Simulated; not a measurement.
# Pr4Ag2N2Cl2, PBE: a self-consistent calculation at fixed positions

Program: an electronic-structure code (development build), plane waves with its own PAW datasets. The cell is a stack of two films. It was generated, and needn't be a real material.

## Input

Lengths are in Å, energies in eV and positions fractional. Keys for the starting density, mixing and convergence are left out.

```yaml
crystal:
  lattice:
    - [3.67825, -0.034733, -0.001124]
    - [-0.034733, 3.808209, 0.00332]
    - [-0.006474, 0.019118, 21.254844]
  atoms:
    - { symbol: Pr, position: [0.25404, 0.622948, 0.254168] }
    - { symbol: Pr, position: [0.735265, 0.136167, 0.560352] }
    - { symbol: Pr, position: [0.195201, 0.649493, 0.03957] }
    - { symbol: Pr, position: [0.718446, 0.045932, 0.347755] }
    - { symbol: Ag, position: [0.632048, 0.080852, 0.161581] }
    - { symbol: Ag, position: [0.251, 0.630084, 0.446755] }
    - { symbol: "N", position: [0.918823, 0.77332, 0.667537] }
    - { symbol: "N", position: [0.921671, 0.760784, 0.841621] }
    - { symbol: Cl, position: [0.375347, 0.27126, 0.76124] }
    - { symbol: Cl, position: [0.372904, 0.244177, 0.927364] }
kpoints:
  mp_grid: { grid: [5, 5, 1], shift: [0.0, 0.0, 0.0] }
magnetization:
  spin_polarized: false
scf:
  occupations: { method: fermi_dirac }
  lower_state_search: "off"
hamiltonian:
  pseudopotentials: { kind: paw }
  xc: pbe
basis:
  ecutwfc: 420
```

## Result

- Free energy: -45833.4801 eV per cell, -4583.3480 eV per atom (its zero depends on the PAW datasets)
- Energy extrapolated to zero smearing: -45832.3864 eV per cell
- Valence electrons: 114
- k-points at the start of the run: 13
- Spin: not polarised

Electrons near each atom are the smooth valence density's integral over a sphere (radii in Å: Pr 1.40, Ag 1.40, N 1.02, Cl 1.28). The spheres may overlap, only waves up to 11 Å⁻¹ are summed, and the values aren't ionic charges.

| Atom | Electrons |
|---|---|
| Pr 1 | 10.52 |
| Pr 2 | 10.29 |
| Pr 3 | 10.31 |
| Pr 4 | 10.50 |
| Ag 5 | 17.97 |
| Ag 6 | 17.96 |
| N 7 | 4.14 |
| N 8 | 3.97 |
| Cl 9 | 5.82 |
| Cl 10 | 6.06 |

Long-wave Fourier components of the smooth valence density, as its integral over the cell times exp(-iG·r), in electrons:

| h k l | d, Å | Re | Im |
|---|---|---|---|
| 0 0 1 | 21.255 | -8.08 | -25.3 |
| 0 0 2 | 10.627 | 2.24 | -0.54 |
| 0 0 3 | 7.085 | -12.1 | -5.47 |
| 0 0 4 | 5.314 | 0.54 | 9.31 |
| 0 0 5 | 4.251 | 7.54 | 0.24 |
| 0 1 0 | 3.808 | 5.45 | 5.63 |
| 0 1 1 | 3.749 | 7.87 | -11.4 |
| 0 1 -1 | 3.747 | -0.70 | -1.25 |
| 1 0 0 | 3.678 | -9.31 | -6.17 |
| 1 0 -1 | 3.624 | -4.29 | -10.5 |
| 1 0 1 | 3.624 | -4.24 | 9.38 |
| 0 1 2 | 3.587 | -18.3 | -6.26 |
| 0 1 -2 | 3.583 | -2.49 | 18.7 |
| 0 0 6 | 3.542 | 2.39 | 3.33 |

This state isn't known to be the ground state.
